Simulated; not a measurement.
# H2Fe2S4, r2SCAN: a self-consistent calculation at fixed positions

Program: an electronic-structure code (development build), plane waves with its own PAW datasets. The cell is a known structure type with other elements put in, at an estimated volume. It was generated, and needn't be a real material.

## Input

Lengths are in Å, energies in eV and positions fractional. Keys for the starting density, mixing and convergence are left out.

```yaml
crystal:
  lattice:
    - [3.66717254, 0.0, 0.0]
    - [1.83358578, -7.49613146, 0.0]
    - [0.0, 0.0, -4.63789472]
  atoms:
    - { symbol: H, position: [0.0, 0.0, 0.0] }
    - { symbol: H, position: [0.0, 0.0, 0.5] }
    - { symbol: Fe, position: [0.325, 0.35, 0.75], spin: 4.0 }
    - { symbol: Fe, position: [0.675, 0.65, 0.25], spin: 4.0 }
    - { symbol: S, position: [0.706, 0.588, 0.75] }
    - { symbol: S, position: [0.294, 0.412, 0.25] }
    - { symbol: S, position: [0.925, 0.15, 0.75] }
    - { symbol: S, position: [0.075, 0.85, 0.25] }
kpoints:
  mp_grid: { grid: [5, 3, 4], shift: [0.0, 0.5, 0.0] }
magnetization:
  spin_polarized: true
scf:
  occupations: { method: fermi_dirac, width: 0.0109 }
hamiltonian:
  pseudopotentials: { kind: paw }
  xc: r2scan
basis:
  ecutwfc: 500
```

## Result

- Free energy: -12628.5432 eV per cell, -1578.5679 eV per atom (its zero depends on the PAW datasets)
- Energy extrapolated to zero smearing: -12628.5424 eV per cell
- Valence electrons: 58
- k-points at the start of the run: 31 (the crystal's symmetry wasn't imposed)
- Spin: collinear
- Total spin moment of the cell: about 0.1 μB

Electrons near each atom are the smooth valence density's integral over a sphere (radii in Å: H 0.66, Fe 1.40, S 1.32). The spheres may overlap, only waves up to 11 Å⁻¹ are summed, and the values aren't ionic charges. The spin moments are the program's own, from other spheres that don't overlap.

| Atom | Electrons | Spin moment, μB |
|---|---|---|
| H 1 | 0.65 | 0.00 |
| H 2 | 0.65 | 0.00 |
| Fe 3 | 15.39 | -3.50 |
| Fe 4 | 15.38 | 3.56 |
| S 5 | 5.39 | 0.05 |
| S 6 | 5.39 | -0.01 |
| S 7 | 5.53 | -0.04 |
| S 8 | 5.53 | 0.05 |

Long-wave Fourier components of the smooth valence density, as its integral over the cell times exp(-iG·r), in electrons:

| h k l | d, Å | Re | Im |
|---|---|---|---|
| 0 1 0 | 7.496 | -18.5 | 0.00 |
| 0 1 1 | 3.944 | 22.7 | 0.00 |
| 0 1 -1 | 3.944 | -22.7 | 0.00 |
| 0 2 0 | 3.748 | -5.42 | 0.01 |
| 1 0 0 | 3.562 | -5.67 | 0.00 |
| 1 1 0 | 3.562 | -5.67 | 0.00 |
| 1 -1 0 | 2.957 | 27.8 | 0.00 |
| 1 2 0 | 2.957 | 27.8 | 0.00 |
| 0 2 1 | 2.915 | -11.9 | 0.00 |
| 0 2 -1 | 2.915 | 11.9 | 0.00 |
| 1 0 1 | 2.825 | 12.7 | 0.00 |
| 1 0 -1 | 2.825 | -12.7 | 0.00 |
| 1 1 1 | 2.825 | -12.7 | 0.00 |
| 1 1 -1 | 2.825 | 12.7 | 0.00 |

This state isn't known to be the ground state.
